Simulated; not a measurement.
# H6FeTe2, r2SCAN: a self-consistent calculation at fixed positions

Program: an electronic-structure code (development build), plane waves with its own PAW datasets. The cell is a known structure type with other elements put in, then strained and with its atoms displaced. It was generated, and needn't be a real material.

## Input

Lengths are in Å, energies in eV and positions fractional. Keys for the starting density, mixing and convergence are left out.

```yaml
crystal:
  lattice:
    - [-0.114915, 3.509344, 3.422568]
    - [3.486513, -0.13508, 3.442733]
    - [3.413147, 3.456143, -0.061714]
  atoms:
    - { symbol: H, position: [0.760775, 0.247925, 0.242192] }
    - { symbol: H, position: [0.247674, 0.746071, 0.246887] }
    - { symbol: H, position: [0.207697, 0.780634, 0.74323] }
    - { symbol: H, position: [0.761519, 0.225043, 0.775343] }
    - { symbol: H, position: [0.248138, 0.260496, 0.745718] }
    - { symbol: H, position: [0.746721, 0.722426, 0.261814] }
    - { symbol: Fe, position: [0.003003, 0.01339, 0.992204] }
    - { symbol: Te, position: [0.270946, 0.243411, 0.250917] }
    - { symbol: Te, position: [0.721179, 0.774383, 0.733914] }
kpoints:
  mp_grid: { grid: [5, 4, 5], shift: [0.0, 0.0, 0.5] }
magnetization:
  spin_polarized: false
scf:
  occupations: { method: gaussian, width: 0.0269 }
  lower_state_search: "off"
hamiltonian:
  pseudopotentials: { kind: paw }
  xc: r2scan
basis:
  ecutwfc: 500
```

## Result

- Free energy: -18563.0796 eV per cell, -2062.5644 eV per atom (its zero depends on the PAW datasets)
- Energy extrapolated to zero smearing: -18563.0784 eV per cell
- Valence electrons: 54
- k-points at the start of the run: 51
- Spin: not polarised

Electrons near each atom are the smooth valence density's integral over a sphere (radii in Å: H 0.66, Fe 1.40, Te 1.40). The spheres may overlap, only waves up to 11 Å⁻¹ are summed, and the values aren't ionic charges.

| Atom | Electrons |
|---|---|
| H 1 | 0.62 |
| H 2 | 0.59 |
| H 3 | 0.62 |
| H 4 | 0.64 |
| H 5 | 0.62 |
| H 6 | 0.57 |
| Fe 7 | 16.13 |
| Te 8 | 13.90 |
| Te 9 | 13.91 |

Long-wave Fourier components of the smooth valence density, as its integral over the cell times exp(-iG·r), in electrons:

| h k l | d, Å | Re | Im |
|---|---|---|---|
| 0 1 0 | 4.134 | 15.5 | -1.27 |
| 1 0 0 | 4.103 | 9.94 | -0.30 |
| 0 0 1 | 4.024 | 12.0 | 0.61 |
| 1 1 1 | 3.929 | 15.4 | -0.66 |
| 1 0 1 | 3.546 | -6.73 | -0.77 |
| 0 1 1 | 3.503 | -7.11 | -0.13 |
| 1 1 0 | 3.463 | -7.02 | -0.66 |
| 1 -1 0 | 2.562 | 24.6 | 1.84 |
| 0 1 -1 | 2.507 | 24.4 | -3.42 |
| 1 0 -1 | 2.479 | 24.5 | -1.13 |
| 2 1 1 | 2.448 | 23.6 | 0.01 |
| 1 2 1 | 2.447 | 24.0 | -1.98 |
| 1 1 2 | 2.428 | 23.8 | 0.93 |
| 1 -1 1 | 2.175 | 4.86 | 0.66 |

This state isn't known to be the ground state.
